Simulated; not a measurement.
# Se4Al2Mn, r2SCAN +U with spin-orbit coupling: a self-consistent calculation at fixed positions

Program: an electronic-structure code (development build), plane waves with its own PAW datasets. The cell is a known structure type with other elements put in, then strained and with its atoms displaced. It was generated, and needn't be a real material.

## Input

Lengths are in Å, energies in eV and positions fractional. Keys for the starting density, mixing and convergence are left out.

```yaml
crystal:
  lattice:
    - [0.040025, 5.458401, 0.161775]
    - [5.849851, 0.040025, 0.106788]
    - [2.845713, 2.598894, -5.121559]
  atoms:
    - { symbol: Se, position: [0.408389, 0.413105, 0.753126] }
    - { symbol: Se, position: [0.586968, 0.136223, 0.258959] }
    - { symbol: Se, position: [0.911465, 0.87545, 0.702485] }
    - { symbol: Se, position: [0.135557, 0.590827, 0.290374] }
    - { symbol: Al, position: [0.730983, 0.231096, 0.524138] }
    - { symbol: Al, position: [0.484971, 0.489462, 0.028616] }
    - { symbol: Mn, position: [0.017901, 0.015225, 0.974234], spin: 4.5, spin_axis: [0.00733, 0.99953, 0.02962] }
kpoints:
  mp_grid: { grid: [4, 4, 4], shift: [0.5, 0.5, 0.5] }
magnetization:
  noncollinear: true
  spin_orbit: true
scf:
  occupations: { method: fermi_dirac }
hamiltonian:
  pseudopotentials: { kind: paw_fr }
  xc: r2scan
  hubbard:
    projectors: all-electron-ortho-atomic
    sites: [{ species: Mn, l: d, u_eff: 6.6 }]
basis:
  ecutwfc: 500
```

## Result

- Free energy: -26887.8412 eV per cell, -3841.1202 eV per atom (its zero depends on the PAW datasets)
- Energy extrapolated to zero smearing: -26887.8412 eV per cell
- Valence electrons: 85
- k-points at the start of the run: 64
- Spin: spinor wavefunctions
- Total spin moment of the cell: about (0.0, 5.0, 0.1) μB

Electrons near each atom are the smooth valence density's integral over a sphere (radii in Å: Se 1.40, Al 1.40, Mn 1.40). The spheres may overlap, only waves up to 11 Å⁻¹ are summed, and the values aren't ionic charges. The spin moments are the program's own, under a smooth weight round each atom that overlaps its neighbours', so an atom can show some of a neighbour's spin and they needn't add up to the total.

| Atom | Electrons | Spin moment (x, y, z), μB |
|---|---|---|
| Se 1 | 15.34 | 0.00, 0.01, 0.00 |
| Se 2 | 15.33 | 0.00, 0.01, 0.00 |
| Se 3 | 15.22 | 0.00, 0.01, 0.00 |
| Se 4 | 15.23 | 0.00, 0.01, 0.00 |
| Al 5 | 2.26 | 0.00, 0.01, 0.00 |
| Al 6 | 2.67 | 0.00, 0.01, 0.00 |
| Mn 7 | 13.82 | 0.03, 4.36, 0.13 |

Eigenvalues of the Hubbard occupation matrices (spin and orbital together):

- Mn 7 3d: 0.01 0.01 0.03 0.04 0.05 0.99 1.00 1.00 1.00 1.00

Long-wave Fourier components of the smooth valence density, as its integral over the cell times exp(-iG·r), in electrons:

| h k l | d, Å | Re | Im |
|---|---|---|---|
| 0 0 1 | 5.247 | 4.56 | 1.84 |
| 0 1 0 | 5.188 | 6.68 | -3.32 |
| 0 1 1 | 5.030 | 5.11 | -1.98 |
| 1 0 0 | 4.956 | 8.33 | -3.52 |
| 1 0 1 | 4.727 | 3.43 | 1.82 |
| 1 1 1 | 4.012 | 13.0 | 4.42 |
| 1 -1 0 | 3.962 | 12.4 | -2.96 |
| 1 1 0 | 3.296 | 15.9 | 42.8 |
| 1 -1 -1 | 3.188 | 10.2 | -45.1 |
| 1 -1 1 | 3.136 | 13.4 | 44.4 |
| 1 1 2 | 3.088 | 6.76 | -40.8 |
| 0 1 -1 | 3.051 | 13.1 | -5.71 |
| 1 0 -1 | 3.024 | 7.33 | -5.46 |
| 0 1 2 | 2.954 | 15.9 | -3.82 |

This state isn't known to be the ground state.
